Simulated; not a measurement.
# O2NiNa, PBE0: a self-consistent calculation at fixed positions

Program: an electronic-structure code (development build), plane waves with its own PAW datasets. The cell is strained, with displaced atoms. It was generated, and needn't be a real material.

## Input

Lengths are in Å, energies in eV and positions fractional. Keys for the starting density, mixing and convergence are left out.

```yaml
crystal:
  lattice:
    - [-0.007027, 2.931466, -0.027078]
    - [2.722164, -1.472281, 0.036095]
    - [-0.76941, 1.517044, -5.357536]
  atoms:
    - { symbol: O, position: [0.231383, 0.828221, 0.197232] }
    - { symbol: O, position: [0.700916, 0.259536, 0.78291] }
    - { symbol: Ni, position: [0.033149, 0.932792, 0.021801], spin: 2.0 }
    - { symbol: Na, position: [0.500522, 0.537517, 0.490598] }
kpoints:
  mp_grid: { grid: [7, 7, 4], shift: [0, 0, 0] }
magnetization:
  spin_polarized: true
scf:
  occupations: { method: fermi_dirac }
hamiltonian:
  pseudopotentials: { kind: paw }
  xc: pbe0
basis:
  ecutwfc: 420
```

## Result

- Free energy: -8455.8748 eV per cell, -2113.9687 eV per atom (its zero depends on the PAW datasets)
- Energy extrapolated to zero smearing: -8455.8748 eV per cell
- Valence electrons: 39
- k-points at the start of the run: 99
- Spin: collinear
- Total spin moment of the cell: about 1.0 μB

Electrons near each atom are the smooth valence density's integral over a sphere (radii in Å: O 0.95, Ni 1.38, Na 1.40). The spheres may overlap, only waves up to 11 Å⁻¹ are summed, and the values aren't ionic charges. The spin moments are the program's own, from other spheres that don't overlap.

| Atom | Electrons | Spin moment, μB |
|---|---|---|
| O 1 | 6.12 | 0.04 |
| O 2 | 5.61 | 0.19 |
| Ni 3 | 19.17 | 0.67 |
| Na 4 | 8.54 | 0.00 |

Long-wave Fourier components of the smooth valence density, as its integral over the cell times exp(-iG·r), in electrons:

| h k l | d, Å | Re | Im |
|---|---|---|---|
| 0 0 1 | 5.337 | 11.0 | -2.38 |
| 0 1 0 | 2.688 | 7.06 | 6.17 |
| 0 0 2 | 2.668 | 11.3 | -3.60 |
| 0 1 -1 | 2.560 | 9.69 | 7.12 |
| 1 -1 1 | 2.556 | 0.23 | -11.9 |
| 1 0 0 | 2.532 | 5.08 | -2.71 |
| 1 0 1 | 2.469 | 10.1 | -5.90 |
| 1 -1 0 | 2.455 | 8.93 | -9.31 |
| 0 1 1 | 2.268 | 23.6 | 0.70 |
| 1 -1 2 | 2.179 | 16.6 | -3.67 |
| 1 0 -1 | 2.141 | 22.6 | -0.22 |
| 0 1 -2 | 2.054 | -0.87 | 10.4 |
| 1 0 2 | 2.031 | 1.55 | -6.36 |
| 1 -1 -1 | 2.004 | 3.13 | -6.30 |

This state isn't known to be the ground state.
